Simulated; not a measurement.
# La4Co4Al2C2Li2Be2B2O6, r2SCAN +U: a self-consistent calculation at fixed positions

Program: an electronic-structure code (development build), plane waves with its own PAW datasets. The cell is a stack of two films. It was generated, and needn't be a real material.

## Input

Lengths are in Å, energies in eV and positions fractional. Keys for the starting density, mixing and convergence are left out.

```yaml
crystal:
  lattice:
    - [6.320794, 0.029855, 0.081776]
    - [1.716082, -4.130274, 0.049575]
    - [0.195129, -0.092054, 14.440168]
  atoms:
    - { symbol: La, position: [0.389899, 0.200396, 0.097217] }
    - { symbol: La, position: [0.023898, 0.900039, 0.434513] }
    - { symbol: La, position: [0.542802, 0.638023, 0.305866] }
    - { symbol: La, position: [0.162447, 0.318184, 0.653235] }
    - { symbol: Co, position: [0.84113, 0.473302, 0.136836], spin: 3.0 }
    - { symbol: Co, position: [0.458985, 0.175173, 0.469629], spin: 3.0 }
    - { symbol: Co, position: [0.093824, 0.368996, 0.273067], spin: 3.0 }
    - { symbol: Co, position: [0.714201, 0.039514, 0.612374], spin: 3.0 }
    - { symbol: Al, position: [0.981738, 0.908844, 0.198088] }
    - { symbol: Al, position: [0.593525, 0.599076, 0.540211] }
    - { symbol: C, position: [0.663883, 0.582506, 0.033829] }
    - { symbol: C, position: [0.273775, 0.254512, 0.370249] }
    - { symbol: Li, position: [0.216901, 0.759517, 0.75776] }
    - { symbol: Li, position: [0.950753, 0.730229, 0.916924] }
    - { symbol: Be, position: [0.471492, 0.618106, 0.952713] }
    - { symbol: Be, position: [0.709268, 0.855881, 0.735341] }
    - { symbol: B, position: [0.367043, 0.17591, 0.862893] }
    - { symbol: B, position: [0.806951, 0.296943, 0.81721] }
    - { symbol: O, position: [0.310942, 0.471859, 0.878997] }
    - { symbol: O, position: [0.863432, 0.991348, 0.801876] }
    - { symbol: O, position: [0.377812, 0.96568, 0.936136] }
    - { symbol: O, position: [0.77366, 0.515338, 0.744603] }
    - { symbol: O, position: [0.795284, 0.401566, 0.92304] }
    - { symbol: O, position: [0.403291, 0.048193, 0.762011] }
kpoints:
  mp_grid: { grid: [3, 4, 2], shift: [0.5, 0.0, 0.0] }
magnetization:
  spin_polarized: true
scf:
  occupations: { method: fermi_dirac, width: 0.0168 }
  lower_state_search: full
hamiltonian:
  pseudopotentials: { kind: paw }
  xc: r2scan
  hubbard:
    projectors: all-electron-ortho-atomic
    sites: [{ species: Co, l: d, u_eff: 6.15 }]
basis:
  ecutwfc: 500
```

## Result

- Free energy: -51488.3440 eV per cell, -2145.3477 eV per atom (its zero depends on the PAW datasets)
- Energy extrapolated to zero smearing: -51488.3422 eV per cell
- Valence electrons: 178
- k-points at the start of the run: 14
- Spin: collinear
- Total spin moment of the cell: about 4.5 μB

Electrons near each atom are the smooth valence density's integral over a sphere (radii in Å: La 1.40, Co 1.39, Al 1.40, C 1.06, Li 1.40, Be 1.31, B 1.15, O 0.95). The spheres may overlap, only waves up to 11 Å⁻¹ are summed, and the values aren't ionic charges. The spin moments are the program's own, from other spheres that don't overlap.

| Atom | Electrons | Spin moment, μB |
|---|---|---|
| La 1 | 8.14 | 0.02 |
| La 2 | 8.16 | 0.03 |
| La 3 | 8.17 | 0.02 |
| La 4 | 8.28 | 0.02 |
| Co 5 | 16.85 | 1.73 |
| Co 6 | 16.84 | 1.72 |
| Co 7 | 16.99 | -1.65 |
| Co 8 | 16.56 | 1.74 |
| Al 9 | 2.09 | -0.01 |
| Al 10 | 2.08 | -0.02 |
| C 11 | 3.72 | -0.04 |
| C 12 | 3.92 | 0.01 |
| Li 13 | 3.02 | 0.01 |
| Li 14 | 2.92 | 0.00 |
| Be 15 | 4.11 | 0.00 |
| Be 16 | 4.53 | 0.00 |
| B 17 | 5.27 | 0.00 |
| B 18 | 4.98 | 0.00 |
| O 19 | 6.02 | 0.00 |
| O 20 | 6.02 | 0.01 |
| O 21 | 6.01 | 0.00 |
| O 22 | 6.02 | 0.01 |
| O 23 | 5.71 | 0.00 |
| O 24 | 5.84 | 0.01 |

Long-wave Fourier components of the smooth valence density, as its integral over the cell times exp(-iG·r), in electrons:

| h k l | d, Å | Re | Im |
|---|---|---|---|
| 0 0 1 | 14.435 | -7.50 | -0.51 |
| 0 0 2 | 7.218 | -9.68 | -0.08 |
| 1 0 0 | 5.848 | -5.21 | 8.28 |
| 1 0 1 | 5.457 | -3.56 | -6.21 |
| 1 0 -1 | 5.383 | 17.8 | 16.1 |
| 0 0 3 | 4.812 | -8.51 | 1.27 |
| 1 0 2 | 4.588 | 1.53 | -4.27 |
| 1 0 -2 | 4.501 | -52.5 | 7.43 |
| 1 1 0 | 4.214 | -36.0 | 0.21 |
| 0 1 0 | 4.138 | -4.96 | -33.3 |
| 1 1 1 | 4.075 | -16.1 | -18.1 |
| 1 1 -1 | 4.016 | 21.9 | -44.4 |
| 0 1 1 | 3.992 | -33.2 | 38.0 |
| 0 1 -1 | 3.964 | -20.8 | -17.1 |

This state isn't known to be the ground state.
